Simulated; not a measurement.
# TaO, r2SCAN with spin-orbit coupling: a self-consistent calculation at fixed positions

Program: an electronic-structure code (development build), plane waves with its own PAW datasets. The cell is strained, with displaced atoms. It was generated, and needn't be a real material.

## Input

Lengths are in Å, energies in eV and positions fractional. Keys for the starting density, mixing and convergence are left out.

```yaml
crystal:
  lattice:
    - [-0.03749, 2.19061, 2.292896]
    - [2.16614, 0.040008, 2.215398]
    - [2.263806, 2.210777, -0.057658]
  atoms:
    - { symbol: Ta, position: [0.998276, 0.992476, 0.989656] }
    - { symbol: O, position: [0.48553, 0.489217, 0.486689] }
kpoints:
  mp_grid: { grid: [7, 7, 7], shift: [0.0, 0.5, 0.0] }
magnetization:
  noncollinear: true
  spin_orbit: true
scf:
  occupations: { method: fermi_dirac }
hamiltonian:
  pseudopotentials: { kind: paw_fr }
  xc: r2scan
basis:
  ecutwfc: 500
```

## Result

- Free energy: -10488.3563 eV per cell, -5244.1782 eV per atom (its zero depends on the PAW datasets)
- Energy extrapolated to zero smearing: -10488.3374 eV per cell
- Valence electrons: 19
- k-points at the start of the run: 172
- Spin: spinor wavefunctions, with every site's spin moment under 0.01 μB

Electrons near each atom are the smooth valence density's integral over a sphere (radii in Å: Ta 1.40, O 0.95). The spheres may overlap, only waves up to 11 Å⁻¹ are summed, and the values aren't ionic charges.

| Atom | Electrons |
|---|---|
| Ta 1 | 11.42 |
| O 2 | 5.84 |

Long-wave Fourier components of the smooth valence density, as its integral over the cell times exp(-iG·r), in electrons:

| h k l | d, Å | Re | Im |
|---|---|---|---|
| 0 0 1 | 2.642 | 1.64 | 0.03 |
| 1 0 0 | 2.609 | 1.57 | -0.31 |
| 1 1 1 | 2.557 | 1.49 | -0.30 |
| 0 1 0 | 2.494 | 1.26 | -0.02 |
| 1 1 0 | 2.280 | 7.87 | 0.81 |
| 0 1 1 | 2.230 | 7.60 | 0.99 |
| 1 0 1 | 2.180 | 7.37 | 0.89 |
| 1 0 -1 | 1.644 | 4.45 | -0.10 |
| 2 1 1 | 1.584 | 3.86 | 0.94 |
| 1 1 2 | 1.581 | 3.83 | 1.03 |
| 0 1 -1 | 1.568 | 3.88 | -0.07 |
| 1 2 1 | 1.548 | 3.63 | 0.91 |
| 1 -1 0 | 1.538 | 3.67 | -0.02 |
| 2 1 0 | 1.390 | -0.37 | -0.29 |

This state isn't known to be the ground state.
